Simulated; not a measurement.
# RhBi2, PBE: a self-consistent calculation at fixed positions

Program: an electronic-structure code (development build), plane waves with its own PAW datasets. The cell is a crystal's, with a point defect. It was generated, and needn't be a real material.

## Input

Lengths are in Å, energies in eV and positions fractional. Keys for the starting density, mixing and convergence are left out.

```yaml
crystal:
  lattice:
    - [4.249065, 0.046317, 0.022197]
    - [-2.08442, 3.6128, -0.054604]
    - [0.030704, -0.069488, 5.79975]
  atoms:
    - { symbol: Rh, position: [0.999068, 0.993197, 0.990853] }
    - { symbol: Bi, position: [0.375482, 0.703667, 0.25113] }
    - { symbol: Bi, position: [0.672265, 0.332798, 0.75125] }
kpoints:
  mp_grid: { grid: [5, 5, 3], shift: [0.5, 0.0, 0.0] }
magnetization:
  spin_polarized: false
scf:
  occupations: { method: fermi_dirac }
  lower_state_search: "off"
hamiltonian:
  pseudopotentials: { kind: paw }
  xc: pbe
basis:
  ecutwfc: 420
```

## Result

- Free energy: -31195.9472 eV per cell, -10398.6491 eV per atom (its zero depends on the PAW datasets)
- Energy extrapolated to zero smearing: -31195.9090 eV per cell
- Valence electrons: 47
- k-points at the start of the run: 38
- Spin: not polarised

Electrons near each atom are the smooth valence density's integral over a sphere (radii in Å: Rh 1.40, Bi 1.40). The spheres may overlap, only waves up to 11 Å⁻¹ are summed, and the values aren't ionic charges.

| Atom | Electrons |
|---|---|
| Rh 1 | 16.19 |
| Bi 2 | 12.73 |
| Bi 3 | 12.76 |

Long-wave Fourier components of the smooth valence density, as its integral over the cell times exp(-iG·r), in electrons:

| h k l | d, Å | Re | Im |
|---|---|---|---|
| 0 0 1 | 5.798 | 14.9 | 0.86 |
| 1 0 0 | 3.704 | 1.26 | 1.78 |
| 0 1 0 | 3.635 | 4.97 | 1.39 |
| 1 -1 0 | 3.633 | 2.89 | -0.12 |
| 1 0 -1 | 3.125 | 24.0 | -2.40 |
| 1 0 1 | 3.117 | -1.92 | 2.78 |
| 0 1 -1 | 3.114 | -3.87 | 1.45 |
| 1 -1 1 | 3.109 | 25.1 | -0.38 |
| 1 -1 -1 | 3.049 | -2.99 | -0.64 |
| 0 1 1 | 3.047 | 25.3 | -0.68 |
| 0 0 2 | 2.899 | -4.83 | 1.42 |
| 0 1 -2 | 2.293 | 12.5 | -0.99 |
| 1 -1 2 | 2.290 | 13.5 | 0.35 |
| 1 0 -2 | 2.286 | 14.4 | -1.78 |

This state isn't known to be the ground state.
